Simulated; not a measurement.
# Pd4Tl4, PBE with spin-orbit coupling: a self-consistent calculation at fixed positions

Program: an electronic-structure code (development build), plane waves with its own PAW datasets. The cell is disordered. It was generated, and needn't be a real material.

## Input

Lengths are in Å, energies in eV and positions fractional. Keys for the starting density, mixing and convergence are left out.

```yaml
crystal:
  lattice:
    - [6.557247, -0.415646, -2.126755]
    - [0.431444, 4.732653, -0.212992]
    - [-0.741034, -0.556602, 5.801755]
  atoms:
    - { symbol: Pd, position: [0.596617, 0.188794, 0.005311], spin: 1, spin_axis: [-0.12613, -0.09474, 0.98748] }
    - { symbol: Pd, position: [0.797528, 0.560744, 0.843965], spin: 1, spin_axis: [-0.12613, -0.09474, 0.98748] }
    - { symbol: Pd, position: [0.389086, 0.124043, 0.491266], spin: 1, spin_axis: [-0.12613, -0.09474, 0.98748] }
    - { symbol: Pd, position: [0.077505, 0.698692, 0.353006], spin: 1, spin_axis: [-0.12613, -0.09474, 0.98748] }
    - { symbol: Tl, position: [0.172531, 0.397746, 0.757371] }
    - { symbol: Tl, position: [0.797776, 0.052912, 0.496904] }
    - { symbol: Tl, position: [0.143585, 0.941107, 0.985342] }
    - { symbol: Tl, position: [0.502875, 0.58962, 0.338496] }
kpoints:
  mp_grid: { grid: [3, 4, 4], shift: [0.0, 0.0, 0.5] }
magnetization:
  noncollinear: true
  spin_orbit: true
scf:
  occupations: { method: fermi_dirac }
hamiltonian:
  pseudopotentials: { kind: paw_fr }
  xc: pbe
basis:
  ecutwfc: 420
```

## Result

- Free energy: -73817.4330 eV per cell, -9227.1791 eV per atom (its zero depends on the PAW datasets)
- Energy extrapolated to zero smearing: -73817.3684 eV per cell
- Valence electrons: 124
- k-points at the start of the run: 48
- Spin: spinor wavefunctions, with every site's spin moment under 0.01 μB

Electrons near each atom are the smooth valence density's integral over a sphere (radii in Å: Pd 1.40, Tl 1.40). The spheres may overlap, only waves up to 11 Å⁻¹ are summed, and the values aren't ionic charges.

| Atom | Electrons |
|---|---|
| Pd 1 | 17.13 |
| Pd 2 | 17.16 |
| Pd 3 | 17.30 |
| Pd 4 | 17.17 |
| Tl 5 | 11.49 |
| Tl 6 | 11.44 |
| Tl 7 | 11.46 |
| Tl 8 | 11.42 |

Long-wave Fourier components of the smooth valence density, as its integral over the cell times exp(-iG·r), in electrons:

| h k l | d, Å | Re | Im |
|---|---|---|---|
| 1 0 0 | 6.271 | -2.43 | -0.89 |
| 0 0 1 | 5.279 | -5.71 | 1.42 |
| 1 0 -1 | 5.263 | 10.5 | 4.99 |
| 0 1 0 | 4.702 | -0.12 | -4.91 |
| 1 -1 0 | 3.808 | -10.5 | -30.8 |
| 0 1 -1 | 3.799 | -19.4 | 3.07 |
| 1 1 -1 | 3.747 | -4.34 | 10.9 |
| 1 1 0 | 3.717 | -5.04 | 18.5 |
| 1 0 1 | 3.400 | -6.01 | 17.6 |
| 2 0 -1 | 3.387 | -0.47 | -0.44 |
| 1 -1 -1 | 3.307 | -3.34 | -17.1 |
| 0 1 1 | 3.280 | 6.99 | -11.8 |
| 2 0 0 | 3.136 | -1.24 | -11.7 |
| 1 -1 1 | 2.909 | -4.33 | -6.95 |

This state isn't known to be the ground state.
